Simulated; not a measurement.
# Zn2O2I2, PBE: a self-consistent calculation at fixed positions

Program: an electronic-structure code (development build), plane waves with its own PAW datasets. The cell is a known structure type with other elements put in, at an estimated volume. It was generated, and needn't be a real material.

## Input

Lengths are in Å, energies in eV and positions fractional. Keys for the starting density, mixing and convergence are left out.

```yaml
crystal:
  lattice:
    - [3.659287, 0.0, 0.0]
    - [0.0, 3.659287, 0.0]
    - [0.0, 0.0, 8.387668]
  atoms:
    - { symbol: Zn, position: [0.25, 0.25, 0.13358] }
    - { symbol: Zn, position: [0.75, 0.75, 0.86642] }
    - { symbol: O, position: [0.25, 0.75, 0.0] }
    - { symbol: O, position: [0.75, 0.25, 0.0] }
    - { symbol: I, position: [0.25, 0.25, 0.66586] }
    - { symbol: I, position: [0.75, 0.75, 0.33414] }
kpoints:
  mp_grid: { grid: [5, 5, 2], shift: [0.5, 0.5, 0.0] }
magnetization:
  spin_polarized: false
scf:
  occupations: { method: fermi_dirac }
  lower_state_search: "off"
hamiltonian:
  pseudopotentials: { kind: paw }
  xc: pbe
basis:
  ecutwfc: 420
```

## Result

- Free energy: -22795.5093 eV per cell, -3799.2516 eV per atom (its zero depends on the PAW datasets)
- Energy extrapolated to zero smearing: -22795.3856 eV per cell
- Valence electrons: 70
- k-points at the start of the run: 12
- Spin: not polarised

Electrons near each atom are the smooth valence density's integral over a sphere (radii in Å: Zn 1.40, O 0.95, I 1.40). The spheres may overlap, only waves up to 11 Å⁻¹ are summed, and the values aren't ionic charges.

| Atom | Electrons |
|---|---|
| Zn 1 | 11.13 |
| Zn 2 | 11.13 |
| O 3 | 5.52 |
| O 4 | 5.52 |
| I 5 | 15.05 |
| I 6 | 15.05 |

Long-wave Fourier components of the smooth valence density, as its integral over the cell times exp(-iG·r), in electrons:

| h k l | d, Å | Re | Im |
|---|---|---|---|
| 0 0 1 | 8.388 | 10.9 | 0.00 |
| 0 0 2 | 4.194 | -4.10 | 0.00 |
| 0 1 1 | 3.354 | 5.93 | 0.00 |
| 0 1 -1 | 3.354 | -5.93 | 0.00 |
| 1 0 1 | 3.354 | 5.93 | 0.00 |
| 1 0 -1 | 3.354 | -5.93 | 0.00 |
| 0 0 3 | 2.796 | 14.2 | 0.00 |
| 0 1 2 | 2.757 | -32.1 | 0.00 |
| 0 1 -2 | 2.757 | 32.1 | 0.00 |
| 1 0 2 | 2.757 | -32.1 | 0.00 |
| 1 0 -2 | 2.757 | 32.1 | 0.00 |
| 1 1 0 | 2.587 | -24.9 | 0.00 |
| 1 -1 0 | 2.587 | 24.9 | 0.00 |
| 1 1 1 | 2.473 | 6.08 | 0.00 |

This state isn't known to be the ground state.
